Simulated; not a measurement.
# Br2Yb2O2, PBE with spin-orbit coupling: a self-consistent calculation at fixed positions

Program: an electronic-structure code (development build), plane waves with its own PAW datasets. The cell matches entry 1542172 of the Crystallography Open Database, at 0.985 times its volume per atom.

## Input

Lengths are in Å, energies in eV and positions fractional. Keys for the starting density, mixing and convergence are left out.

```yaml
crystal:
  lattice:
    - [3.764999, 0.0, 0.0]
    - [0.0, 3.764999, 0.0]
    - [0.0, 0.0, 8.265748]
  atoms:
    - { symbol: Br, position: [0.0, 0.5, 0.67] }
    - { symbol: Br, position: [0.5, 0.0, 0.33] }
    - { symbol: Yb, position: [0.0, 0.5, 0.133], spin: 1, spin_axis: [1.0, 0.0, 0.0] }
    - { symbol: Yb, position: [0.5, 0.0, 0.867], spin: 1, spin_axis: [1.0, 0.0, 0.0] }
    - { symbol: O, position: [0.0, 0.0, 0.0] }
    - { symbol: O, position: [0.5, 0.5, 0.0] }
kpoints:
  mp_grid: { grid: [5, 5, 2], shift: [0.5, 0.5, 0.5] }
magnetization:
  noncollinear: true
  spin_orbit: true
scf:
  occupations: { method: fermi_dirac }
hamiltonian:
  pseudopotentials: { kind: paw_fr }
  xc: pbe
basis:
  ecutwfc: 420
```

## Result

- Free energy: -34333.7895 eV per cell, -5722.2982 eV per atom (its zero depends on the PAW datasets)
- Energy extrapolated to zero smearing: -34333.6203 eV per cell
- Valence electrons: 74
- k-points at the start of the run: 9
- Spin: spinor wavefunctions
- Total spin moment of the cell: about (0.9, 0.0, 0.0) μB

Electrons near each atom are the smooth valence density's integral over a sphere (radii in Å: Br 1.40, Yb 1.40, O 0.95). The spheres may overlap, only waves up to 11 Å⁻¹ are summed, and the values aren't ionic charges. The spin moments are the program's own, under a smooth weight round each atom that overlaps its neighbours', so an atom can show some of a neighbour's spin and they needn't add up to the total.

| Atom | Electrons | Spin moment (x, y, z), μB |
|---|---|---|
| Br 1 | 6.10 | 0.01, 0.00, 0.00 |
| Br 2 | 6.10 | 0.01, 0.00, 0.00 |
| Yb 3 | 22.16 | 0.36, 0.00, 0.00 |
| Yb 4 | 22.16 | 0.36, 0.00, 0.00 |
| O 5 | 5.79 | 0.08, 0.00, 0.00 |
| O 6 | 5.79 | 0.08, 0.00, 0.00 |

Long-wave Fourier components of the smooth valence density, as its integral over the cell times exp(-iG·r), in electrons:

| h k l | d, Å | Re | Im |
|---|---|---|---|
| 0 0 1 | 8.266 | 35.7 | 0.00 |
| 0 0 2 | 4.133 | 2.06 | 0.00 |
| 0 1 1 | 3.426 | 0.00 | 19.6 |
| 0 1 -1 | 3.426 | 0.00 | -19.6 |
| 1 0 1 | 3.426 | 0.00 | -19.6 |
| 1 0 -1 | 3.426 | 0.00 | 19.6 |
| 0 1 2 | 2.783 | 0.00 | 35.2 |
| 0 1 -2 | 2.783 | 0.00 | -35.2 |
| 1 0 2 | 2.783 | 0.00 | -35.2 |
| 1 0 -2 | 2.783 | 0.00 | 35.2 |
| 0 0 3 | 2.755 | -11.7 | 0.00 |
| 1 1 0 | 2.662 | -26.2 | 0.00 |
| 1 -1 0 | 2.662 | -26.2 | 0.00 |
| 1 1 1 | 2.534 | -9.69 | 0.00 |

This state isn't known to be the ground state.
